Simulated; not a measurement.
# Hg4Pd3, a composed functional: a self-consistent calculation at fixed positions

Program: an electronic-structure code (development build), plane waves with its own PAW datasets. The cell is a crystal's, with a point defect. It was generated, and needn't be a real material.

## Input

Lengths are in Å, energies in eV and positions fractional. Keys for the starting density, mixing and convergence are left out.

```yaml
crystal:
  lattice:
    - [6.106449, 0.051837, 0.022758]
    - [0.051837, 6.196399, -0.10466]
    - [0.013921, -0.064021, 3.85454]
  atoms:
    - { symbol: Hg, position: [0.007262, 0.006142, 0.033318] }
    - { symbol: Hg, position: [0.004935, 0.506907, 0.9801] }
    - { symbol: Hg, position: [0.48041, 0.999307, 0.01551] }
    - { symbol: Hg, position: [0.50947, 0.498168, 0.984048] }
    - { symbol: Pd, position: [0.235727, 0.275688, 0.502215] }
    - { symbol: Pd, position: [0.751107, 0.260414, 0.496898] }
    - { symbol: Pd, position: [0.77015, 0.754438, 0.478894] }
kpoints:
  mp_grid: { grid: [3, 3, 5], shift: [0.5, 0.5, 0.0] }
magnetization:
  spin_polarized: false
scf:
  occupations: { method: cold, width: 0.0311 }
  lower_state_search: "off"
hamiltonian:
  pseudopotentials: { kind: paw }
  xc: { exchange: rpbe, correlation: lda }
basis:
  ecutwfc: 420
```

## Result

- Free energy: -76787.5732 eV per cell, -10969.6533 eV per atom (its zero depends on the PAW datasets)
- Energy extrapolated to zero smearing: -76787.5734 eV per cell
- Valence electrons: 134
- k-points at the start of the run: 23
- Spin: not polarised

Electrons near each atom are the smooth valence density's integral over a sphere (radii in Å: Hg 1.40, Pd 1.40). The spheres may overlap, only waves up to 11 Å⁻¹ are summed, and the values aren't ionic charges.

| Atom | Electrons |
|---|---|
| Hg 1 | 18.65 |
| Hg 2 | 18.68 |
| Hg 3 | 18.59 |
| Hg 4 | 18.64 |
| Pd 5 | 17.25 |
| Pd 6 | 17.25 |
| Pd 7 | 17.19 |

Long-wave Fourier components of the smooth valence density, as its integral over the cell times exp(-iG·r), in electrons:

| h k l | d, Å | Re | Im |
|---|---|---|---|
| 0 1 0 | 6.193 | -3.20 | -15.9 |
| 1 0 0 | 6.106 | 3.73 | 13.6 |
| 1 1 0 | 4.386 | -14.3 | -0.69 |
| 1 -1 0 | 4.311 | 14.0 | -1.95 |
| 0 0 1 | 3.853 | 17.6 | -3.10 |
| 0 1 -1 | 3.322 | 0.89 | 19.7 |
| 1 0 1 | 3.270 | -1.19 | -15.5 |
| 1 0 -1 | 3.247 | -4.67 | -12.7 |
| 0 1 1 | 3.223 | 3.71 | 5.16 |
| 0 2 0 | 3.097 | 16.0 | 4.36 |
| 2 0 0 | 3.053 | 15.2 | 0.66 |
| 1 1 -1 | 2.921 | 11.3 | -3.44 |
| 1 -1 1 | 2.915 | -11.3 | -6.39 |
| 1 1 1 | 2.869 | 10.7 | -4.44 |

This state isn't known to be the ground state.
